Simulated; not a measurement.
# Ta2F6Cd2Ni6N2, PBE: a self-consistent calculation at fixed positions

Program: an electronic-structure code (development build), plane waves with its own PAW datasets. The cell is a stack of two films. It was generated, and needn't be a real material.

## Input

Lengths are in Å, energies in eV and positions fractional. Keys for the starting density, mixing and convergence are left out.

```yaml
crystal:
  lattice:
    - [4.114555, 0.024318, 0.023127]
    - [0.024318, 3.924015, -0.086292]
    - [0.096173, -0.358843, 15.985987]
  atoms:
    - { symbol: Ta, position: [0.235195, 0.205542, 0.185478] }
    - { symbol: Ta, position: [0.227691, 0.221058, 0.432306] }
    - { symbol: F, position: [0.234212, 0.212781, 0.060726] }
    - { symbol: F, position: [0.242637, 0.221306, 0.307832] }
    - { symbol: F, position: [0.738902, 0.205866, 0.183411] }
    - { symbol: F, position: [0.742032, 0.211684, 0.433781] }
    - { symbol: F, position: [0.235677, 0.714461, 0.186558] }
    - { symbol: F, position: [0.239451, 0.716034, 0.435877] }
    - { symbol: Cd, position: [0.879743, 0.982265, 0.582765] }
    - { symbol: Cd, position: [0.876338, 0.994512, 0.815499] }
    - { symbol: Ni, position: [0.373573, 0.994739, 0.698666] }
    - { symbol: Ni, position: [0.383942, 0.96671, 0.932974] }
    - { symbol: Ni, position: [0.375043, 0.491354, 0.578509] }
    - { symbol: Ni, position: [0.382958, 0.471654, 0.813225] }
    - { symbol: Ni, position: [0.873379, 0.485905, 0.69871] }
    - { symbol: Ni, position: [0.885013, 0.465585, 0.930696] }
    - { symbol: "N", position: [0.373565, 0.48389, 0.697618] }
    - { symbol: "N", position: [0.373906, 0.471236, 0.930647] }
kpoints:
  mp_grid: { grid: [5, 5, 2], shift: [0.0, 0.5, 0.0] }
magnetization:
  spin_polarized: false
scf:
  occupations: { method: fermi_dirac }
  lower_state_search: "off"
hamiltonian:
  pseudopotentials: { kind: paw }
  xc: pbe
basis:
  ecutwfc: 420
```

## Result

- Free energy: -77029.1132 eV per cell, -4279.3952 eV per atom (its zero depends on the PAW datasets)
- Energy extrapolated to zero smearing: -77028.8756 eV per cell
- Valence electrons: 226
- k-points at the start of the run: 26
- Spin: not polarised

Electrons near each atom are the smooth valence density's integral over a sphere (radii in Å: Ta 1.40, F 0.96, Cd 1.40, Ni 1.38, N 1.02). The spheres may overlap, only waves up to 11 Å⁻¹ are summed, and the values aren't ionic charges.

| Atom | Electrons |
|---|---|
| Ta 1 | 11.77 |
| Ta 2 | 11.69 |
| F 3 | 6.70 |
| F 4 | 6.82 |
| F 5 | 6.76 |
| F 6 | 6.76 |
| F 7 | 6.83 |
| F 8 | 6.82 |
| Cd 9 | 18.83 |
| Cd 10 | 18.88 |
| Ni 11 | 17.89 |
| Ni 12 | 17.68 |
| Ni 13 | 17.74 |
| Ni 14 | 18.18 |
| Ni 15 | 17.70 |
| Ni 16 | 17.50 |
| N 17 | 4.97 |
| N 18 | 4.84 |

Long-wave Fourier components of the smooth valence density, as its integral over the cell times exp(-iG·r), in electrons:

| h k l | d, Å | Re | Im |
|---|---|---|---|
| 0 0 1 | 15.973 | -3.74 | 63.9 |
| 0 0 2 | 7.987 | -11.8 | 1.59 |
| 0 0 3 | 5.324 | -12.8 | 19.7 |
| 1 0 0 | 4.114 | -1.69 | -34.2 |
| 1 0 1 | 3.996 | -18.6 | -5.11 |
| 0 0 4 | 3.993 | -12.6 | 37.0 |
| 1 0 -1 | 3.973 | 13.9 | 4.79 |
| 0 1 0 | 3.921 | 0.20 | -31.4 |
| 0 1 -1 | 3.848 | 13.9 | 7.87 |
| 0 1 1 | 3.769 | -16.3 | -9.86 |
| 1 0 2 | 3.675 | 0.59 | -1.09 |
| 1 0 -2 | 3.640 | 0.87 | 0.46 |
| 0 1 -2 | 3.583 | -2.62 | 4.12 |
| 0 1 2 | 3.459 | 2.03 | 0.87 |

This state isn't known to be the ground state.
